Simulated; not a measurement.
# O6Se2Ag6N2, r2SCAN: a self-consistent calculation at fixed positions

Program: an electronic-structure code (development build), plane waves with its own PAW datasets. The cell is strained, with displaced atoms. It was generated, and needn't be a real material.

## Input

Lengths are in Å, energies in eV and positions fractional. Keys for the starting density, mixing and convergence are left out.

```yaml
crystal:
  lattice:
    - [4.309569, 2.445609, 3.900335]
    - [-4.302381, 2.51775, 3.845823]
    - [0.06607, -4.914845, 3.841816]
  atoms:
    - { symbol: O, position: [0.206208, 0.143657, 0.834947] }
    - { symbol: O, position: [0.833939, 0.199971, 0.109884] }
    - { symbol: O, position: [0.15365, 0.872272, 0.158918] }
    - { symbol: O, position: [0.359302, 0.629848, 0.651876] }
    - { symbol: O, position: [0.617554, 0.685879, 0.299574] }
    - { symbol: O, position: [0.68758, 0.318127, 0.612995] }
    - { symbol: Se, position: [0.01107, 0.003376, 0.019112] }
    - { symbol: Se, position: [0.496877, 0.479222, 0.519977] }
    - { symbol: Ag, position: [0.96979, 0.850962, 0.515792] }
    - { symbol: Ag, position: [0.521361, 0.990081, 0.820355] }
    - { symbol: Ag, position: [0.854183, 0.507676, 0.987847] }
    - { symbol: Ag, position: [0.99355, 0.338398, 0.48688] }
    - { symbol: Ag, position: [0.349058, 0.495144, 0.021778] }
    - { symbol: Ag, position: [0.504479, 0.008375, 0.312178] }
    - { symbol: "N", position: [0.851835, 0.825102, 0.862417] }
    - { symbol: "N", position: [0.371946, 0.358069, 0.380054] }
kpoints:
  mp_grid: { grid: [3, 3, 3], shift: [0.5, 0.5, 0.5] }
magnetization:
  spin_polarized: false
scf:
  occupations: { method: fermi_dirac }
  lower_state_search: "off"
hamiltonian:
  pseudopotentials: { kind: paw }
  xc: r2scan
basis:
  ecutwfc: 500
```

## Result

- Free energy: -60741.4096 eV per cell, -3796.3381 eV per atom (its zero depends on the PAW datasets)
- Energy extrapolated to zero smearing: -60741.4067 eV per cell
- Valence electrons: 192
- k-points at the start of the run: 14
- Spin: not polarised

Electrons near each atom are the smooth valence density's integral over a sphere (radii in Å: O 0.95, Se 1.40, Ag 1.40, N 1.02). The spheres may overlap, only waves up to 11 Å⁻¹ are summed, and the values aren't ionic charges.

| Atom | Electrons |
|---|---|
| O 1 | 5.61 |
| O 2 | 5.75 |
| O 3 | 6.03 |
| O 4 | 6.06 |
| O 5 | 5.57 |
| O 6 | 5.84 |
| Se 7 | 17.64 |
| Se 8 | 18.86 |
| Ag 9 | 17.88 |
| Ag 10 | 17.96 |
| Ag 11 | 18.11 |
| Ag 12 | 17.98 |
| Ag 13 | 17.83 |
| Ag 14 | 17.96 |
| N 15 | 4.77 |
| N 16 | 5.43 |

Long-wave Fourier components of the smooth valence density, as its integral over the cell times exp(-iG·r), in electrons:

| h k l | d, Å | Re | Im |
|---|---|---|---|
| 0 1 0 | 6.275 | 1.12 | -3.46 |
| 1 0 0 | 6.272 | -2.65 | 4.92 |
| 0 0 1 | 6.210 | 1.32 | -1.26 |
| 1 0 1 | 4.599 | 5.49 | -2.66 |
| 1 1 0 | 4.580 | 5.51 | 1.74 |
| 0 1 1 | 4.525 | 5.79 | 2.85 |
| 0 1 -1 | 4.310 | 7.39 | 5.14 |
| 1 -1 0 | 4.305 | 7.19 | 1.79 |
| 1 0 -1 | 4.248 | 9.13 | -3.32 |
| 1 1 1 | 3.862 | -5.67 | -7.10 |
| 1 -1 1 | 3.574 | 0.01 | -1.69 |
| 1 1 -1 | 3.531 | -0.48 | -2.75 |
| 1 -1 -1 | 3.504 | -4.03 | -2.61 |
| 0 2 0 | 3.137 | 49.4 | 25.6 |

This state isn't known to be the ground state.
